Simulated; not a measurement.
# NaPb3, r2SCAN: a self-consistent calculation at fixed positions

Program: an electronic-structure code (development build), plane waves with its own PAW datasets. The cell is strained, with displaced atoms. It was generated, and needn't be a real material.

## Input

Lengths are in Å, energies in eV and positions fractional. Keys for the starting density, mixing and convergence are left out.

```yaml
crystal:
  lattice:
    - [4.927059, -0.034024, 0.060991]
    - [-0.034024, 4.819655, -0.005711]
    - [0.060991, -0.005711, 4.739523]
  atoms:
    - { symbol: Na, position: [0.000711, 0.993371, 0.013433] }
    - { symbol: Pb, position: [0.991895, 0.487027, 0.508189] }
    - { symbol: Pb, position: [0.502262, 0.000226, 0.512272] }
    - { symbol: Pb, position: [0.493355, 0.508511, 0.987027] }
kpoints:
  mp_grid: { grid: [4, 4, 4], shift: [0.5, 0.5, 0.5] }
magnetization:
  spin_polarized: false
scf:
  occupations: { method: fermi_dirac, width: 0.065 }
  lower_state_search: "off"
hamiltonian:
  pseudopotentials: { kind: paw }
  xc: r2scan
basis:
  ecutwfc: 500
```

## Result

- Free energy: -37251.6971 eV per cell, -9312.9243 eV per atom (its zero depends on the PAW datasets)
- Energy extrapolated to zero smearing: -37251.6705 eV per cell
- Valence electrons: 51
- k-points at the start of the run: 32
- Spin: not polarised

Electrons near each atom are the smooth valence density's integral over a sphere (radii in Å: Na 1.40, Pb 1.40). The spheres may overlap, only waves up to 11 Å⁻¹ are summed, and the values aren't ionic charges.

| Atom | Electrons |
|---|---|
| Na 1 | 8.27 |
| Pb 2 | 12.01 |
| Pb 3 | 12.02 |
| Pb 4 | 12.02 |

Long-wave Fourier components of the smooth valence density, as the integral over the cell of the density times exp(-iG·r), in electrons:

| h k l | d, Å | Re | Im |
|---|---|---|---|
| 1 0 0 | 4.926 | -3.00 | 0.22 |
| 0 1 0 | 4.819 | -2.88 | 0.01 |
| 0 0 1 | 4.738 | -2.89 | 1.56 |
| 1 -1 0 | 3.469 | -1.67 | 0.86 |
| 1 0 1 | 3.459 | -1.62 | -2.45 |
| 1 1 0 | 3.421 | -1.49 | -0.83 |
| 0 1 -1 | 3.382 | -1.55 | 2.47 |
| 0 1 1 | 3.375 | -1.50 | 0.38 |
| 1 0 -1 | 3.373 | -1.49 | 0.55 |
| 1 -1 1 | 2.825 | 27.2 | -0.81 |
| 1 1 1 | 2.795 | 27.1 | 0.10 |
| 1 -1 -1 | 2.774 | 26.9 | 0.92 |
| 1 1 -1 | 2.753 | 26.5 | 1.80 |
| 2 0 0 | 2.463 | 23.6 | 0.87 |

This state isn't known to be the ground state.
